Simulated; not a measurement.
# NaSnSbAs2, a composed functional: a self-consistent calculation at fixed positions

Program: an electronic-structure code (development build), plane waves with its own PAW datasets. The cell is a crystal's, with a point defect. It was generated, and needn't be a real material.

## Input

Lengths are in Å, energies in eV and positions fractional. Keys for the starting density, mixing and convergence are left out.

```yaml
crystal:
  lattice:
    - [4.051143, 0.006513, -0.005498]
    - [-2.019931, 3.494061, 0.01021]
    - [-2.036309, 1.182285, 9.293037]
  atoms:
    - { symbol: Na, position: [0.059728, 0.995424, 0.00189] }
    - { symbol: Sn, position: [0.167482, 0.767437, 0.652984] }
    - { symbol: Sb, position: [0.792486, 0.281183, 0.367893] }
    - { symbol: As, position: [0.381618, 0.530285, 0.241215] }
    - { symbol: As, position: [0.661452, 0.433956, 0.737508] }
kpoints:
  mp_grid: { grid: [3, 3, 1], shift: [0, 0, 0] }
magnetization:
  spin_polarized: false
scf:
  occupations: { method: fermi_dirac, width: 0.0716 }
hamiltonian:
  pseudopotentials: { kind: paw }
  xc: { preset: r2scan0, exx: 0.383 }
basis:
  ecutwfc: 500
```

## Result

The hybrid ran on the mesh above. Its free energy and density were then corrected to a 5×5×2 mesh, by adding the change that an r2SCAN run showed between the two meshes.

- Free energy: -23749.6088 eV per cell, -4749.9218 eV per atom (its zero depends on the PAW datasets)
- Valence electrons: 68
- k-points at the start of the run: 5
- Spin: not polarised

Electrons near each atom are the smooth valence density's integral over a sphere (radii in Å: Na 1.40, Sn 1.40, Sb 1.40, As 1.40). The spheres may overlap, only waves up to 11 Å⁻¹ are summed, and the values aren't ionic charges.

| Atom | Electrons |
|---|---|
| Na 1 | 8.16 |
| Sn 2 | 12.66 |
| Sb 3 | 13.15 |
| As 4 | 14.27 |
| As 5 | 14.69 |

Long-wave Fourier components of the smooth valence density, as its integral over the cell times exp(-iG·r), in electrons:

| h k l | d, Å | Re | Im |
|---|---|---|---|
| 0 0 1 | 9.288 | -8.72 | 0.24 |
| 0 0 2 | 4.644 | -21.8 | -2.05 |
| 1 0 0 | 3.483 | -0.40 | 0.99 |
| 1 -1 -1 | 3.475 | -7.16 | 5.06 |
| 0 1 0 | 3.468 | -14.8 | -2.77 |
| 1 0 -1 | 3.404 | 5.64 | -9.51 |
| 0 1 1 | 3.396 | -0.09 | 4.65 |
| 1 -1 0 | 3.392 | -2.59 | -9.29 |
| 1 0 1 | 3.135 | -1.21 | -1.59 |
| 1 -1 -2 | 3.134 | 7.70 | 4.61 |
| 0 1 -1 | 3.120 | 14.8 | -0.73 |
| 0 0 3 | 3.096 | 22.4 | -3.50 |
| 1 0 -2 | 2.971 | 31.7 | -2.62 |
| 0 1 2 | 2.968 | 41.0 | 0.20 |

This state isn't known to be the ground state.
